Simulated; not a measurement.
# Ge2V6, PBEsol: a self-consistent calculation at fixed positions

Program: an electronic-structure code (development build), plane waves with its own PAW datasets. The cell matches entry 1538974 of the Crystallography Open Database, at 1.018 times its volume per atom.

## Input

Lengths are in Å, energies in eV and positions fractional. Keys for the starting density, mixing and convergence are left out.

```yaml
crystal:
  lattice:
    - [4.803412, 0.0, 0.0]
    - [0.0, 4.803412, 0.0]
    - [0.0, 0.0, 4.803412]
  atoms:
    - { symbol: Ge, position: [0.0, 0.0, 0.0] }
    - { symbol: Ge, position: [0.5, 0.5, 0.5] }
    - { symbol: V, position: [0.25, 0.0, 0.5] }
    - { symbol: V, position: [0.5, 0.75, 0.0] }
    - { symbol: V, position: [0.75, 0.0, 0.5] }
    - { symbol: V, position: [0.5, 0.25, 0.0] }
    - { symbol: V, position: [0.0, 0.5, 0.75] }
    - { symbol: V, position: [0.0, 0.5, 0.25] }
kpoints:
  mp_grid: { grid: [4, 4, 4], shift: [0.0, 0.0, 0.0] }
magnetization:
  spin_polarized: false
scf:
  occupations: { method: methfessel_paxton, width: 0.06 }
  lower_state_search: "off"
hamiltonian:
  pseudopotentials: { kind: paw }
  xc: pbesol
basis:
  ecutwfc: 420
```

## Result

- Free energy: -25821.5849 eV per cell, -3227.6981 eV per atom (its zero depends on the PAW datasets)
- Energy extrapolated to zero smearing: -25821.5838 eV per cell
- Valence electrons: 106
- k-points at the start of the run: 10
- Spin: not polarised

Electrons near each atom are the smooth valence density's integral over a sphere (radii in Å: Ge 1.40, V 1.40). The spheres may overlap, only waves up to 11 Å⁻¹ are summed, and the values aren't ionic charges.

| Atom | Electrons |
|---|---|
| Ge 1 | 13.38 |
| Ge 2 | 13.38 |
| V 3 | 12.50 |
| V 4 | 12.50 |
| V 5 | 12.50 |
| V 6 | 12.50 |
| V 7 | 12.50 |
| V 8 | 12.50 |

Long-wave Fourier components of the smooth valence density, as its integral over the cell times exp(-iG·r), in electrons:

| h k l | d, Å | Re | Im |
|---|---|---|---|
| 0 1 1 | 3.397 | 2.47 | 0.00 |
| 0 1 -1 | 3.397 | 2.47 | 0.00 |
| 1 0 1 | 3.397 | 2.47 | 0.00 |
| 1 0 -1 | 3.397 | 2.47 | 0.00 |
| 1 1 0 | 3.397 | 2.47 | 0.00 |
| 1 -1 0 | 3.397 | 2.47 | 0.00 |
| 0 0 2 | 2.402 | 30.7 | 0.00 |
| 0 2 0 | 2.402 | 30.7 | 0.00 |
| 2 0 0 | 2.402 | 30.7 | 0.00 |
| 0 1 2 | 2.148 | 24.5 | 0.00 |
| 0 1 -2 | 2.148 | 24.5 | 0.00 |
| 0 2 1 | 2.148 | -24.5 | 0.00 |
| 0 2 -1 | 2.148 | -24.5 | 0.00 |
| 1 0 2 | 2.148 | -24.5 | 0.00 |

This state isn't known to be the ground state.
